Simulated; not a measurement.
# NiSc, PBE: a self-consistent calculation at fixed positions

Program: an electronic-structure code (development build), plane waves with its own PAW datasets. The cell is a known structure type with other elements put in, at an estimated volume. It was generated, and needn't be a real material.

## Input

Lengths are in Å, energies in eV and positions fractional. Keys for the starting density, mixing and convergence are left out.

```yaml
crystal:
  lattice:
    - [2.876937, 0.0, 0.0]
    - [0.0, 2.876937, 0.0]
    - [0.0, 0.0, 3.76231]
  atoms:
    - { symbol: Ni, position: [0.0, 0.0, 0.0] }
    - { symbol: Sc, position: [0.5, 0.5, 0.5] }
kpoints:
  mp_grid: { grid: [6, 6, 5], shift: [0.5, 0.5, 0.0] }
magnetization:
  spin_polarized: false
scf:
  occupations: { method: fermi_dirac }
  lower_state_search: "off"
hamiltonian:
  pseudopotentials: { kind: paw }
  xc: pbe
basis:
  ecutwfc: 420
```

## Result

- Free energy: -7976.2531 eV per cell, -3988.1265 eV per atom (its zero depends on the PAW datasets)
- Energy extrapolated to zero smearing: -7976.2215 eV per cell
- Valence electrons: 29
- k-points at the start of the run: 18
- Spin: not polarised

Electrons near each atom are the smooth valence density's integral over a sphere (radii in Å: Ni 1.38, Sc 1.40). The spheres may overlap, only waves up to 11 Å⁻¹ are summed, and the values aren't ionic charges.

| Atom | Electrons |
|---|---|
| Ni 1 | 17.60 |
| Sc 2 | 9.72 |

Long-wave Fourier components of the smooth valence density, as the integral over the cell of the density times exp(-iG·r), in electrons:

| h k l | d, Å | Re | Im |
|---|---|---|---|
| 0 0 1 | 3.762 | 7.46 | 0.00 |
| 0 1 0 | 2.877 | 7.26 | 0.00 |
| 1 0 0 | 2.877 | 7.26 | 0.00 |
| 0 1 1 | 2.285 | 16.3 | 0.00 |
| 0 1 -1 | 2.285 | 16.3 | 0.00 |
| 1 0 1 | 2.285 | 16.3 | 0.00 |
| 1 0 -1 | 2.285 | 16.3 | 0.00 |
| 1 1 0 | 2.034 | 14.8 | 0.00 |
| 1 -1 0 | 2.034 | 14.8 | 0.00 |
| 0 0 2 | 1.881 | 13.6 | 0.00 |
| 1 1 1 | 1.790 | 5.95 | 0.00 |
| 1 1 -1 | 1.790 | 5.95 | 0.00 |
| 1 -1 1 | 1.790 | 5.95 | 0.00 |
| 1 -1 -1 | 1.790 | 5.95 | 0.00 |

This state isn't known to be the ground state. Spin polarisation was switched off, and a magnetic state may lie much lower.
